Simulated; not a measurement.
# Mg2Mo2N4, r2SCAN: a self-consistent calculation at fixed positions

Program: an electronic-structure code (development build), plane waves with its own PAW datasets. The cell is strained, with displaced atoms. It was generated, and needn't be a real material.

## Input

Lengths are in Å, energies in eV and positions fractional. Keys for the starting density, mixing and convergence are left out.

```yaml
crystal:
  lattice:
    - [2.919522, -0.000743, -0.00105]
    - [-1.460399, 2.52853, 0.010322]
    - [-0.003806, 0.041003, 10.558492]
  atoms:
    - { symbol: Mg, position: [0.983005, 0.001042, 0.982493] }
    - { symbol: Mg, position: [0.003794, 0.978354, 0.499101] }
    - { symbol: Mo, position: [0.343185, 0.687651, 0.746702] }
    - { symbol: Mo, position: [0.682698, 0.35555, 0.259255] }
    - { symbol: "N", position: [0.413885, 0.750772, 0.132968] }
    - { symbol: "N", position: [0.662429, 0.346756, 0.634947] }
    - { symbol: "N", position: [0.338263, 0.677134, 0.367793] }
    - { symbol: "N", position: [0.682094, 0.305041, 0.880379] }
kpoints:
  mp_grid: { grid: [7, 7, 2], shift: [0.0, 0.0, 0.0] }
magnetization:
  spin_polarized: false
scf:
  occupations: { method: fermi_dirac }
  lower_state_search: "off"
hamiltonian:
  pseudopotentials: { kind: paw }
  xc: r2scan
basis:
  ecutwfc: 500
```

## Result

- Free energy: -15334.3679 eV per cell, -1916.7960 eV per atom (its zero depends on the PAW datasets)
- Energy extrapolated to zero smearing: -15334.3602 eV per cell
- Valence electrons: 68
- k-points at the start of the run: 50
- Spin: not polarised

Electrons near each atom are the smooth valence density's integral over a sphere (radii in Å: Mg 1.40, Mo 1.40, N 1.02). The spheres may overlap, only waves up to 11 Å⁻¹ are summed, and the values aren't ionic charges.

| Atom | Electrons |
|---|---|
| Mg 1 | 9.97 |
| Mg 2 | 9.59 |
| Mo 3 | 13.23 |
| Mo 4 | 13.34 |
| N 5 | 4.98 |
| N 6 | 5.15 |
| N 7 | 5.20 |
| N 8 | 5.09 |

Long-wave Fourier components of the smooth valence density, as the integral over the cell of the density times exp(-iG·r), in electrons:

| h k l | d, Å | Re | Im |
|---|---|---|---|
| 0 0 1 | 10.558 | -0.75 | 0.75 |
| 0 0 2 | 5.279 | -6.36 | 2.86 |
| 0 0 3 | 3.519 | 2.38 | 2.74 |
| 0 0 4 | 2.640 | 13.7 | 3.31 |
| 1 -1 0 | 2.529 | 0.18 | -0.40 |
| 0 1 0 | 2.528 | 2.88 | 2.09 |
| 1 0 0 | 2.528 | 0.22 | 2.26 |
| 0 1 1 | 2.463 | -1.14 | 0.11 |
| 1 -1 -1 | 2.462 | 3.06 | 2.19 |
| 1 0 1 | 2.460 | 3.63 | 2.43 |
| 1 -1 1 | 2.457 | -3.98 | 2.32 |
| 1 0 -1 | 2.457 | -4.31 | 0.81 |
| 0 1 -1 | 2.454 | 4.28 | -2.15 |
| 0 1 2 | 2.287 | 19.1 | 0.27 |

This state isn't known to be the ground state.
